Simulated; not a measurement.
# SnYb, PBE with spin-orbit coupling: a self-consistent calculation at fixed positions

Program: an electronic-structure code (development build), plane waves with its own PAW datasets. The cell is a known structure type with other elements put in, then strained and with its atoms displaced. It was generated, and needn't be a real material.

## Input

Lengths are in Å, energies in eV and positions fractional. Keys for the starting density, mixing and convergence are left out.

```yaml
crystal:
  lattice:
    - [-0.023738, 2.997587, 2.913939]
    - [3.069399, -0.091607, 2.981808]
    - [2.978246, 2.974303, -0.000454]
  atoms:
    - { symbol: Sn, position: [0.042784, 0.015891, 0.953688] }
    - { symbol: Yb, position: [0.444014, 0.508283, 0.544717], spin: 1, spin_axis: [0.70758, 0.70664, -0.00011] }
kpoints:
  mp_grid: { grid: [5, 5, 5], shift: [0.0, 0.0, 0.0] }
magnetization:
  noncollinear: true
  spin_orbit: true
scf:
  occupations: { method: cold, width: 0.1793 }
hamiltonian:
  pseudopotentials: { kind: paw_fr }
  xc: pbe
basis:
  ecutwfc: 420
```

## Result

- Free energy: -19837.2332 eV per cell, -9918.6166 eV per atom (its zero depends on the PAW datasets)
- Energy extrapolated to zero smearing: -19837.2600 eV per cell
- Valence electrons: 38
- k-points at the start of the run: 125
- Spin: spinor wavefunctions
- Total spin moment of the cell: about (0.0, 0.0, 0.1) μB

Electrons near each atom are the smooth valence density's integral over a sphere (radii in Å: Sn 1.40, Yb 1.40). The spheres may overlap, only waves up to 11 Å⁻¹ are summed, and the values aren't ionic charges. The spin moments are the program's own, under a smooth weight round each atom that overlaps its neighbours', so an atom can show some of a neighbour's spin and they needn't add up to the total.

| Atom | Electrons | Spin moment (x, y, z), μB |
|---|---|---|
| Sn 1 | 12.46 | 0.00, 0.00, 0.00 |
| Yb 2 | 22.12 | 0.01, 0.03, 0.06 |

Long-wave Fourier components of the smooth valence density, as its integral over the cell times exp(-iG·r), in electrons:

| h k l | d, Å | Re | Im |
|---|---|---|---|
| 0 1 0 | 3.565 | -8.63 | -0.01 |
| 1 0 0 | 3.458 | -7.77 | -8.57 |
| 0 0 1 | 3.426 | -8.19 | 7.53 |
| 1 1 1 | 3.425 | -8.53 | -1.05 |
| 0 1 1 | 3.034 | 23.6 | -3.80 |
| 1 0 1 | 3.030 | 24.6 | 1.34 |
| 1 1 0 | 2.947 | 22.9 | 1.85 |
| 1 -1 0 | 2.185 | 17.7 | 4.13 |
| 1 2 1 | 2.137 | 18.2 | -1.42 |
| 0 1 -1 | 2.136 | 17.6 | 0.74 |
| 1 1 2 | 2.104 | 17.6 | -2.08 |
| 1 0 -1 | 2.091 | 14.7 | 4.44 |
| 2 1 1 | 2.089 | 16.8 | 2.64 |
| 0 2 1 | 1.859 | -5.54 | 4.50 |

This state isn't known to be the ground state.
